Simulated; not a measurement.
# Rh4Ba2Te4, r2SCAN: a self-consistent calculation at fixed positions

Program: an electronic-structure code (development build), plane waves with its own PAW datasets. The cell is disordered. It was generated, and needn't be a real material.

## Input

Lengths are in Å, energies in eV and positions fractional. Keys for the starting density, mixing and convergence are left out.

```yaml
crystal:
  lattice:
    - [6.747002, -0.766858, -1.260826]
    - [0.549681, 7.793464, -0.989841]
    - [-0.774344, -0.04333, 6.010234]
  atoms:
    - { symbol: Rh, position: [0.513264, 0.398473, 0.871191] }
    - { symbol: Rh, position: [0.124771, 0.015254, 0.743046] }
    - { symbol: Rh, position: [0.501744, 0.047138, 0.149374] }
    - { symbol: Rh, position: [0.813909, 0.789173, 0.252831] }
    - { symbol: Ba, position: [0.272951, 0.412195, 0.28681] }
    - { symbol: Ba, position: [0.846041, 0.34982, 0.556843] }
    - { symbol: Te, position: [0.279115, 0.846805, 0.375219] }
    - { symbol: Te, position: [0.660332, 0.725354, 0.735131] }
    - { symbol: Te, position: [0.253853, 0.68797, 0.897574] }
    - { symbol: Te, position: [0.855729, 0.138763, 0.014167] }
kpoints:
  mp_grid: { grid: [3, 3, 3], shift: [0.0, 0.0, 0.0] }
magnetization:
  spin_polarized: false
scf:
  occupations: { method: fermi_dirac }
  lower_state_search: "off"
hamiltonian:
  pseudopotentials: { kind: paw }
  xc: r2scan
basis:
  ecutwfc: 500
```

## Result

- Free energy: -65567.3210 eV per cell, -6556.7321 eV per atom (its zero depends on the PAW datasets)
- Energy extrapolated to zero smearing: -65567.1082 eV per cell
- Valence electrons: 152
- k-points at the start of the run: 14
- Spin: not polarised

Electrons near each atom are the smooth valence density's integral over a sphere (radii in Å: Rh 1.40, Ba 1.40, Te 1.40). The spheres may overlap, only waves up to 11 Å⁻¹ are summed, and the values aren't ionic charges.

| Atom | Electrons |
|---|---|
| Rh 1 | 15.88 |
| Rh 2 | 15.88 |
| Rh 3 | 15.90 |
| Rh 4 | 15.79 |
| Ba 5 | 7.37 |
| Ba 6 | 7.36 |
| Te 7 | 13.99 |
| Te 8 | 13.97 |
| Te 9 | 14.03 |
| Te 10 | 14.07 |

Long-wave Fourier components of the smooth valence density, as its integral over the cell times exp(-iG·r), in electrons:

| h k l | d, Å | Re | Im |
|---|---|---|---|
| 0 1 0 | 7.780 | 20.2 | 17.4 |
| 1 0 0 | 6.563 | -12.3 | -1.37 |
| 0 0 1 | 5.702 | 23.5 | 5.26 |
| 1 -1 0 | 5.187 | 5.61 | -2.38 |
| 1 0 -1 | 5.174 | -15.4 | 3.59 |
| 0 1 -1 | 4.979 | 0.14 | 3.54 |
| 1 1 0 | 4.862 | 19.9 | -3.15 |
| 1 1 -1 | 4.494 | -8.35 | -9.53 |
| 0 1 1 | 4.295 | 6.25 | -26.3 |
| 1 -1 -1 | 4.144 | -5.42 | -11.8 |
| 0 2 0 | 3.890 | -8.40 | 5.68 |
| 1 0 1 | 3.764 | -6.04 | 6.41 |
| 1 -1 1 | 3.590 | 1.60 | 28.9 |
| 0 2 -1 | 3.472 | -5.68 | -26.4 |

This state isn't known to be the ground state.
